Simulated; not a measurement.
# Cr2Fe4O8, a composed functional: a self-consistent calculation at fixed positions

Program: an electronic-structure code (development build), plane waves with its own PAW datasets. The cell is a known structure type with other elements put in, at an estimated volume. It was generated, and needn't be a real material.

## Input

Lengths are in Å, energies in eV and positions fractional. Keys for the starting density, mixing and convergence are left out.

```yaml
crystal:
  lattice:
    - [0.0, 4.16502341, 4.16502341]
    - [4.16502341, 0.0, 4.16502341]
    - [4.16502341, 4.16502341, 0.0]
  atoms:
    - { symbol: Cr, position: [0.125, 0.125, 0.125] }
    - { symbol: Cr, position: [0.875, 0.875, 0.875] }
    - { symbol: Fe, position: [0.5, 0.5, 0.5] }
    - { symbol: Fe, position: [0.0, 0.5, 0.5] }
    - { symbol: Fe, position: [0.5, 0.5, 0.0] }
    - { symbol: Fe, position: [0.5, 0.0, 0.5] }
    - { symbol: O, position: [0.265, 0.265, 0.265] }
    - { symbol: O, position: [0.295, 0.735, 0.735] }
    - { symbol: O, position: [0.265, 0.265, 0.705] }
    - { symbol: O, position: [0.735, 0.295, 0.735] }
    - { symbol: O, position: [0.705, 0.265, 0.265] }
    - { symbol: O, position: [0.735, 0.735, 0.735] }
    - { symbol: O, position: [0.265, 0.705, 0.265] }
    - { symbol: O, position: [0.735, 0.735, 0.295] }
kpoints:
  mp_grid: { grid: [4, 4, 4], shift: [0.0, 0.0, 0.0] }
magnetization:
  spin_polarized: false
scf:
  occupations: { method: fermi_dirac }
  lower_state_search: "off"
hamiltonian:
  pseudopotentials: { kind: paw }
  xc:
    exchange: { pbe: { weight: 1.0, kappa: 0.765, mu: 0.2346 } }
    correlation: pbe
basis:
  ecutwfc: 420
```

## Result

- Free energy: -29247.4761 eV per cell, -2089.1054 eV per atom (its zero depends on the PAW datasets)
- Energy extrapolated to zero smearing: -29247.1010 eV per cell
- Valence electrons: 140
- k-points at the start of the run: 8
- Spin: not polarised

Electrons near each atom are the smooth valence density's integral over a sphere (radii in Å: Cr 1.40, Fe 1.40, O 0.95). The spheres may overlap, only waves up to 11 Å⁻¹ are summed, and the values aren't ionic charges.

| Atom | Electrons |
|---|---|
| Cr 1 | 13.39 |
| Cr 2 | 13.39 |
| Fe 3 | 16.56 |
| Fe 4 | 16.56 |
| Fe 5 | 16.56 |
| Fe 6 | 16.56 |
| O 7 | 5.69 |
| O 8 | 5.69 |
| O 9 | 5.69 |
| O 10 | 5.69 |
| O 11 | 5.69 |
| O 12 | 5.69 |
| O 13 | 5.69 |
| O 14 | 5.69 |

Long-wave Fourier components of the smooth valence density, as its integral over the cell times exp(-iG·r), in electrons:

| h k l | d, Å | Re | Im |
|---|---|---|---|
| 0 0 1 | 4.809 | -17.1 | 0.00 |
| 0 1 0 | 4.809 | -17.1 | 0.00 |
| 1 0 0 | 4.809 | -17.1 | 0.00 |
| 1 1 1 | 4.809 | 17.1 | 0.00 |
| 1 2 1 | 2.945 | -19.6 | 0.00 |
| 2 1 1 | 2.945 | -19.6 | 0.00 |
| 0 1 -1 | 2.945 | 19.6 | 0.00 |
| 1 0 -1 | 2.945 | 19.6 | 0.00 |
| 1 1 2 | 2.945 | -19.6 | 0.00 |
| 1 -1 0 | 2.945 | 19.6 | 0.00 |
| 0 1 2 | 2.512 | -30.6 | 0.00 |
| 0 2 1 | 2.512 | -30.6 | 0.00 |
| 1 0 2 | 2.512 | -30.6 | 0.00 |
| 1 1 -1 | 2.512 | 30.6 | 0.00 |

This state isn't known to be the ground state.
